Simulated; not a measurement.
# Rb2F8Au2, a composed functional: a self-consistent calculation at fixed positions

Program: an electronic-structure code (development build), plane waves with its own PAW datasets. The cell is strained, with displaced atoms. It was generated, and needn't be a real material.

## Input

Lengths are in Å, energies in eV and positions fractional. Keys for the starting density, mixing and convergence are left out.

```yaml
crystal:
  lattice:
    - [-0.007764, 6.232045, -0.000393]
    - [6.180081, -0.007764, -0.004963]
    - [3.090916, 3.112518, -5.947989]
  atoms:
    - { symbol: Rb, position: [0.24442, 0.249137, 0.504888] }
    - { symbol: Rb, position: [0.755132, 0.752643, 0.490366] }
    - { symbol: F, position: [0.78162, 0.278774, 0.776001] }
    - { symbol: F, position: [0.269798, 0.439893, 0.774516] }
    - { symbol: F, position: [0.442817, 0.946424, 0.779366] }
    - { symbol: F, position: [0.970941, 0.782817, 0.747688] }
    - { symbol: F, position: [0.723037, 0.5464, 0.239296] }
    - { symbol: F, position: [0.211355, 0.722081, 0.24529] }
    - { symbol: F, position: [0.038423, 0.216673, 0.227982] }
    - { symbol: F, position: [0.562662, 0.069799, 0.216553] }
    - { symbol: Au, position: [0.504408, 0.026541, 0.986886] }
    - { symbol: Au, position: [0.986162, 0.524568, 0.998196] }
kpoints:
  mp_grid: { grid: [3, 4, 3], shift: [0.5, 0.0, 0.0] }
magnetization:
  spin_polarized: false
scf:
  occupations: { method: methfessel_paxton, width: 0.0173 }
  lower_state_search: "off"
hamiltonian:
  pseudopotentials: { kind: paw }
  xc: { exchange: { rpw86: 0.77, rpbe: 0.23 }, correlation: pbe }
basis:
  ecutwfc: 420
```

## Result

- Free energy: -39533.9798 eV per cell, -3294.4983 eV per atom (its zero depends on the PAW datasets)
- Energy extrapolated to zero smearing: -39533.9798 eV per cell
- Valence electrons: 112
- k-points at the start of the run: 19
- Spin: not polarised

Electrons near each atom are the smooth valence density's integral over a sphere (radii in Å: Rb 1.40, F 0.96, Au 1.40). The spheres may overlap, only waves up to 11 Å⁻¹ are summed, and the values aren't ionic charges.

| Atom | Electrons |
|---|---|
| Rb 1 | 7.47 |
| Rb 2 | 7.48 |
| F 3 | 6.71 |
| F 4 | 6.62 |
| F 5 | 6.66 |
| F 6 | 6.69 |
| F 7 | 6.70 |
| F 8 | 6.62 |
| F 9 | 6.62 |
| F 10 | 6.65 |
| Au 11 | 17.98 |
| Au 12 | 17.95 |

Long-wave Fourier components of the smooth valence density, as its integral over the cell times exp(-iG·r), in electrons:

| h k l | d, Å | Re | Im |
|---|---|---|---|
| 0 0 1 | 5.945 | 24.6 | 1.20 |
| 1 0 1 | 5.520 | 0.72 | 0.83 |
| 1 0 0 | 5.519 | 1.99 | 1.57 |
| 0 1 1 | 5.487 | 1.00 | -0.89 |
| 0 1 0 | 5.480 | 0.25 | -1.33 |
| 1 -1 0 | 4.394 | -30.8 | -6.36 |
| 1 1 1 | 4.383 | -29.4 | 0.98 |
| 1 -1 -1 | 3.535 | -37.8 | -2.40 |
| 1 -1 1 | 3.532 | -38.0 | -5.18 |
| 1 1 2 | 3.530 | -36.5 | 1.16 |
| 1 1 0 | 3.526 | -35.5 | 4.08 |
| 1 0 2 | 3.345 | -0.81 | -1.40 |
| 1 0 -1 | 3.344 | -3.94 | 2.46 |
| 0 1 2 | 3.339 | -0.31 | 0.24 |

This state isn't known to be the ground state.
